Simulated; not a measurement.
# Cu2Cl4Ca4O4, a composed functional +U: a self-consistent calculation at fixed positions

Program: an electronic-structure code (development build), plane waves with its own PAW datasets. The cell matches entry 1550295 of the Crystallography Open Database, at 1.022 times its volume per atom.

## Input

Lengths are in Å, energies in eV and positions fractional. Keys for the starting density, mixing and convergence are left out.

```yaml
crystal:
  lattice:
    - [-3.89556942, 3.89556942, 15.13924225]
    - [1.94778471, -1.94778471, 7.56962112]
    - [1.94778471, 1.94778471, -7.56962112]
  atoms:
    - { symbol: Cu, position: [0.25, 0.5, 0.0], spin: 1.0 }
    - { symbol: Cu, position: [0.75, 0.5, 0.0], spin: -1.0 }
    - { symbol: Cl, position: [0.15869, 0.31738, 0.0] }
    - { symbol: Cl, position: [0.65869, 0.31738, 0.0] }
    - { symbol: Cl, position: [0.34131, 0.68262, 0.0] }
    - { symbol: Cl, position: [0.84131, 0.68262, 0.0] }
    - { symbol: Ca, position: [0.05217, 0.10434, 0.0] }
    - { symbol: Ca, position: [0.55217, 0.10434, 0.0] }
    - { symbol: Ca, position: [0.44783, 0.89566, 0.0] }
    - { symbol: Ca, position: [0.94783, 0.89566, 0.0] }
    - { symbol: O, position: [0.25, 0.0, 0.5] }
    - { symbol: O, position: [0.75, 0.0, 0.5] }
    - { symbol: O, position: [0.0, 0.5, 0.5] }
    - { symbol: O, position: [0.5, 0.5, 0.5] }
kpoints:
  mp_grid: { grid: [3, 5, 6], shift: [0.5, 0.5, 0.0] }
magnetization:
  spin_polarized: true
scf:
  occupations: { method: fermi_dirac, width: 0.1451 }
  lower_state_search: "off"
hamiltonian:
  pseudopotentials: { kind: paw }
  xc:
    exchange: { pbe: { weight: 1.0, kappa: 0.799, mu: 0.1224 } }
    correlation: { pbesol: 1.0 }
  hubbard:
    projectors: all-electron-ortho-atomic
    sites: [{ species: Cu, l: d, u_eff: 6.46 }]
basis:
  ecutwfc: 420
```

## Result

- Free energy: -26851.8262 eV per cell, -1917.9876 eV per atom (its zero depends on the PAW datasets)
- Energy extrapolated to zero smearing: -26851.7901 eV per cell
- Valence electrons: 130
- k-points at the start of the run: 46
- Spin: collinear
- Total spin moment of the cell: about 0.0 μB

Electrons near each atom are the smooth valence density's integral over a sphere (radii in Å: Cu 1.40, Cl 1.28, Ca 1.40, O 0.95). The spheres may overlap, only waves up to 11 Å⁻¹ are summed, and the values aren't ionic charges. The spin moments are the program's own, from other spheres that don't overlap.

| Atom | Electrons | Spin moment, μB |
|---|---|---|
| Cu 1 | 19.19 | 0.49 |
| Cu 2 | 19.19 | -0.49 |
| Cl 3 | 6.21 | 0.00 |
| Cl 4 | 6.21 | 0.00 |
| Cl 5 | 6.21 | 0.00 |
| Cl 6 | 6.21 | 0.00 |
| Ca 7 | 8.44 | 0.00 |
| Ca 8 | 8.44 | 0.00 |
| Ca 9 | 8.44 | 0.00 |
| Ca 10 | 8.44 | 0.00 |
| O 11 | 5.66 | 0.09 |
| O 12 | 5.66 | -0.09 |
| O 13 | 5.66 | 0.00 |
| O 14 | 5.66 | 0.00 |

Long-wave Fourier components of the smooth valence density, as its integral over the cell times exp(-iG·r), in electrons:

| h k l | d, Å | Re | Im |
|---|---|---|---|
| 2 1 -1 | 7.570 | 51.7 | 0.00 |
| 4 2 -2 | 3.785 | 26.8 | 0.00 |
| 2 0 0 | 3.773 | -18.1 | 0.00 |
| 0 1 0 | 3.773 | -18.1 | 0.00 |
| 2 0 -1 | 3.773 | -18.1 | 0.00 |
| 0 1 -1 | 3.773 | -18.1 | 0.00 |
| 4 1 -1 | 3.084 | -23.9 | 0.00 |
| 2 2 -1 | 3.084 | -23.9 | 0.00 |
| 4 1 -2 | 3.084 | -23.9 | 0.00 |
| 2 2 -2 | 3.084 | -23.9 | 0.00 |
| 2 -1 0 | 2.755 | 43.9 | 0.00 |
| 0 0 1 | 2.755 | 43.9 | 0.00 |
| 2 1 0 | 2.588 | 8.66 | 0.00 |
| 4 0 -1 | 2.588 | 8.66 | 0.00 |

This state isn't known to be the ground state.
